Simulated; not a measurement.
# HoSn3, a composed functional: a self-consistent calculation at fixed positions

Program: an electronic-structure code (development build), plane waves with its own PAW datasets. The cell matches entry 4343632 of the Crystallography Open Database, at 0.988 times its volume per atom.

## Input

Lengths are in Å, energies in eV and positions fractional. Keys for the starting density, mixing and convergence are left out.

```yaml
crystal:
  lattice:
    - [4.63488306, 0.0, 0.0]
    - [0.0, 4.63488306, 0.0]
    - [0.0, 0.0, 4.63488306]
  atoms:
    - { symbol: Ho, position: [0.0, 0.0, 0.0], spin: 4.0 }
    - { symbol: Sn, position: [0.0, 0.5, 0.5], spin: 0.0 }
    - { symbol: Sn, position: [0.5, 0.0, 0.5], spin: 0.0 }
    - { symbol: Sn, position: [0.5, 0.5, 0.0], spin: 0.0 }
kpoints:
  mp_grid: { grid: [2, 2, 2], shift: [0, 0, 0] }
magnetization:
  spin_polarized: true
scf:
  occupations: { method: fermi_dirac }
hamiltonian:
  pseudopotentials: { kind: paw }
  xc: { preset: r2scan0, exx: 0.17 }
basis:
  ecutwfc: 500
```

## Result

The hybrid ran on the mesh above. Its free energy and density were then corrected to a 4×4×4 mesh, by adding the change that an r2SCAN run showed between the two meshes.

- Free energy: -29446.7143 eV per cell, -7361.6786 eV per atom (its zero depends on the PAW datasets)
- Valence electrons: 63
- Spin: collinear
- Total spin moment of the cell: about 3.8 μB

Electrons near each atom are the smooth valence density's integral over a sphere (radii in Å: Ho 1.40, Sn 1.40). The spheres may overlap, only waves up to 11 Å⁻¹ are summed, and the values aren't ionic charges. The spin moments are the program's own, from other spheres that don't overlap.

| Atom | Electrons | Spin moment, μB |
|---|---|---|
| Ho 1 | 18.70 | 4.02 |
| Sn 2 | 12.28 | -0.01 |
| Sn 3 | 12.25 | -0.09 |
| Sn 4 | 12.25 | -0.09 |

Long-wave Fourier components of the smooth valence density, as its integral over the cell times exp(-iG·r), in electrons:

| h k l | d, Å | Re | Im |
|---|---|---|---|
| 0 0 1 | 4.635 | 5.94 | 0.00 |
| 0 1 0 | 4.635 | 5.94 | 0.00 |
| 1 0 0 | 4.635 | 5.97 | 0.00 |
| 0 1 1 | 3.277 | 5.32 | 0.00 |
| 0 1 -1 | 3.277 | 5.32 | 0.00 |
| 1 0 1 | 3.277 | 5.29 | 0.00 |
| 1 0 -1 | 3.277 | 5.29 | 0.00 |
| 1 1 0 | 3.277 | 5.29 | 0.00 |
| 1 -1 0 | 3.277 | 5.29 | 0.00 |
| 1 1 1 | 2.676 | 34.2 | 0.00 |
| 1 1 -1 | 2.676 | 34.2 | 0.00 |
| 1 -1 1 | 2.676 | 34.2 | 0.00 |
| 1 -1 -1 | 2.676 | 34.2 | 0.00 |
| 0 0 2 | 2.317 | 29.5 | 0.00 |

This state isn't known to be the ground state. A hybrid can settle in a wrong state on a partly filled d or f shell, so these values are doubtful.
